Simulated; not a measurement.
# Sr2Ag2Cd2, r2SCAN: a self-consistent calculation at fixed positions

Program: an electronic-structure code (development build), plane waves with its own PAW datasets. The cell is a known structure type with other elements put in, at an estimated volume. It was generated, and needn't be a real material.

## Input

Lengths are in Å, energies in eV and positions fractional. Keys for the starting density, mixing and convergence are left out.

```yaml
crystal:
  lattice:
    - [4.236137, 0.0, 0.0]
    - [0.0, 4.236137, 0.0]
    - [0.0, 0.0, 8.189284]
  atoms:
    - { symbol: Sr, position: [0.0, 0.5, 0.2] }
    - { symbol: Sr, position: [0.5, 0.0, 0.8] }
    - { symbol: Ag, position: [0.0, 0.0, 0.0] }
    - { symbol: Ag, position: [0.5, 0.5, 0.0] }
    - { symbol: Cd, position: [0.0, 0.5, 0.7] }
    - { symbol: Cd, position: [0.5, 0.0, 0.3] }
kpoints:
  mp_grid: { grid: [4, 4, 3], shift: [0.5, 0.5, 0.5] }
magnetization:
  spin_polarized: false
scf:
  occupations: { method: gaussian, width: 0.026 }
  lower_state_search: "off"
hamiltonian:
  pseudopotentials: { kind: paw }
  xc: r2scan
basis:
  ecutwfc: 500
```

## Result

- Free energy: -38850.4373 eV per cell, -6475.0729 eV per atom (its zero depends on the PAW datasets)
- Energy extrapolated to zero smearing: -38850.4338 eV per cell
- Valence electrons: 98
- k-points at the start of the run: 6
- Spin: not polarised

Electrons near each atom are the smooth valence density's integral over a sphere (radii in Å: Sr 1.40, Ag 1.40, Cd 1.40). The spheres may overlap, only waves up to 11 Å⁻¹ are summed, and the values aren't ionic charges.

| Atom | Electrons |
|---|---|
| Sr 1 | 8.37 |
| Sr 2 | 8.37 |
| Ag 3 | 18.41 |
| Ag 4 | 18.41 |
| Cd 5 | 18.76 |
| Cd 6 | 18.76 |

Long-wave Fourier components of the smooth valence density, as its integral over the cell times exp(-iG·r), in electrons:

| h k l | d, Å | Re | Im |
|---|---|---|---|
| 0 0 1 | 8.189 | 29.6 | 0.00 |
| 0 0 2 | 4.095 | -5.52 | 0.00 |
| 0 1 1 | 3.763 | 0.00 | -18.1 |
| 0 1 -1 | 3.763 | 0.00 | 18.1 |
| 1 0 1 | 3.763 | 0.00 | 18.1 |
| 1 0 -1 | 3.763 | 0.00 | -18.1 |
| 1 1 0 | 2.995 | -10.8 | 0.00 |
| 1 -1 0 | 2.995 | -10.8 | 0.00 |
| 0 1 2 | 2.944 | 0.00 | 21.0 |
| 0 1 -2 | 2.944 | 0.00 | -21.0 |
| 1 0 2 | 2.944 | 0.00 | -21.0 |
| 1 0 -2 | 2.944 | 0.00 | 21.0 |
| 1 1 1 | 2.813 | 29.3 | 0.00 |
| 1 1 -1 | 2.813 | 29.3 | 0.00 |

This state isn't known to be the ground state.
